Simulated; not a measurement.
# Zr2, PBE: a self-consistent calculation at fixed positions

Program: an electronic-structure code (development build), plane waves with its own PAW datasets. The system is an isolated atom, molecule or cluster in a periodic box.

## Input

Lengths are in Å, energies in eV and positions fractional. Keys for the starting density, mixing and convergence are left out.

```yaml
crystal:
  lattice:
    - [9.355999, 0.0, 0.0]
    - [0.0, 10.776032, 0.0]
    - [0.0, 0.0, 8.562969]
  atoms:
    - { symbol: Zr, position: [0.494044, 0.729651, 0.321472] }
    - { symbol: Zr, position: [0.241331, 0.490745, 0.217848] }
kpoints:
  mp_grid: { grid: [1, 1, 1], shift: [0.0, 0.0, 0.0] }
magnetization:
  spin_polarized: false
scf:
  occupations: { method: fermi_dirac }
  lower_state_search: "off"
hamiltonian:
  pseudopotentials: { kind: paw }
  xc: pbe
basis:
  ecutwfc: 420
```

## Result

- Free energy: -8355.6979 eV per cell, -4177.8490 eV per atom (its zero depends on the PAW datasets)
- Energy extrapolated to zero smearing: -8355.3050 eV per cell
- Valence electrons: 24
- k-points at the start of the run: 1
- Spin: not polarised

Electrons near each atom are the smooth valence density's integral over a sphere (radii in Å: Zr 1.40). The spheres may overlap, only waves up to 11 Å⁻¹ are summed, and the values aren't ionic charges.

| Atom | Electrons |
|---|---|
| Zr 1 | 9.70 |
| Zr 2 | 9.70 |

Long-wave Fourier components of the smooth valence density, as its integral over the cell times exp(-iG·r), in electrons:

| h k l | d, Å | Re | Im |
|---|---|---|---|
| 0 1 0 | 10.776 | -12.6 | 10.5 |
| 1 0 0 | 9.356 | -10.3 | -11.3 |
| 0 0 1 | 8.563 | -2.49 | -20.0 |
| 1 1 0 | 7.065 | 0.83 | 0.12 |
| 1 -1 0 | 7.065 | 0.95 | 20.3 |
| 0 1 1 | 6.704 | 7.02 | 6.61 |
| 0 1 -1 | 6.704 | -9.81 | -15.3 |
| 1 0 1 | 6.317 | -5.66 | 6.61 |
| 1 0 -1 | 6.317 | 14.3 | -10.1 |
| 1 1 1 | 5.449 | -0.08 | 5.06 |
| 1 1 -1 | 5.449 | -1.69 | 6.30 |
| 1 -1 1 | 5.449 | 16.9 | -2.91 |
| 1 -1 -1 | 5.449 | -17.6 | -1.35 |
| 0 2 0 | 5.388 | 0.28 | -1.47 |

This state isn't known to be the ground state.
